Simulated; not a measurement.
# Tb2As4Cu2, PBE +U: a self-consistent calculation at fixed positions

Program: an electronic-structure code (development build), plane waves with its own PAW datasets. The cell matches entry 8100825 of the Crystallography Open Database, at 0.989 times its volume per atom.

## Input

Lengths are in Å, energies in eV and positions fractional. Keys for the starting density, mixing and convergence are left out.

```yaml
crystal:
  lattice:
    - [3.88710467, 0.0, 0.0]
    - [0.0, 3.88710467, 0.0]
    - [0.0, 0.0, 9.86573272]
  atoms:
    - { symbol: Tb, position: [0.25, 0.25, 0.23803], spin: 6.0 }
    - { symbol: Tb, position: [0.75, 0.75, 0.76197], spin: -6.0 }
    - { symbol: As, position: [0.75, 0.25, 0.0] }
    - { symbol: As, position: [0.25, 0.75, 0.0] }
    - { symbol: As, position: [0.75, 0.75, 0.34006] }
    - { symbol: As, position: [0.25, 0.25, 0.65994] }
    - { symbol: Cu, position: [0.75, 0.25, 0.5], spin: 1.0 }
    - { symbol: Cu, position: [0.25, 0.75, 0.5], spin: -1.0 }
kpoints:
  mp_grid: { grid: [5, 5, 2], shift: [0.0, 0.0, 0.0] }
magnetization:
  spin_polarized: true
scf:
  occupations: { method: fermi_dirac }
hamiltonian:
  pseudopotentials: { kind: paw }
  xc: pbe
  hubbard:
    projectors: all-electron-ortho-atomic
    sites:
      - { species: Cu, l: d, u_eff: 1.35 }
      - { species: Tb, l: f, u_eff: 5.09 }
basis:
  ecutwfc: 420
```

## Result

- Free energy: -52567.7680 eV per cell, -6570.9710 eV per atom (its zero depends on the PAW datasets)
- Energy extrapolated to zero smearing: -52567.7284 eV per cell
- Valence electrons: 136
- k-points at the start of the run: 26 (the crystal's symmetry wasn't imposed)
- Spin: collinear
- Total spin moment of the cell: about 0.0 μB

Electrons near each atom are the smooth valence density's integral over a sphere (radii in Å: Tb 1.40, As 1.40, Cu 1.40). The spheres may overlap, only waves up to 11 Å⁻¹ are summed, and the values aren't ionic charges. The spin moments are the program's own, from other spheres that don't overlap.

| Atom | Electrons | Spin moment, μB |
|---|---|---|
| Tb 1 | 16.73 | 6.04 |
| Tb 2 | 16.73 | -6.04 |
| As 3 | 14.06 | 0.00 |
| As 4 | 14.06 | 0.00 |
| As 5 | 14.35 | -0.02 |
| As 6 | 14.35 | 0.02 |
| Cu 7 | 18.72 | 0.00 |
| Cu 8 | 18.72 | 0.00 |

Long-wave Fourier components of the smooth valence density, as its integral over the cell times exp(-iG·r), in electrons:

| h k l | d, Å | Re | Im |
|---|---|---|---|
| 0 0 1 | 9.866 | -20.9 | 0.00 |
| 0 0 2 | 4.933 | 18.4 | 0.00 |
| 0 1 1 | 3.616 | -7.00 | 0.00 |
| 0 1 -1 | 3.616 | 7.00 | 0.00 |
| 1 0 1 | 3.616 | -7.00 | 0.00 |
| 1 0 -1 | 3.616 | 7.00 | 0.00 |
| 0 0 3 | 3.289 | 6.52 | 0.00 |
| 0 1 2 | 3.053 | -21.9 | 0.00 |
| 0 1 -2 | 3.053 | 21.9 | 0.00 |
| 1 0 2 | 3.053 | -21.9 | 0.00 |
| 1 0 -2 | 3.053 | 21.9 | 0.00 |
| 1 1 0 | 2.749 | 6.66 | 0.00 |
| 1 -1 0 | 2.749 | -6.68 | 0.00 |
| 1 1 1 | 2.648 | -0.66 | 0.00 |

This state isn't known to be the ground state. An open f shell has many self-consistent states, and a run often ends in a higher one.
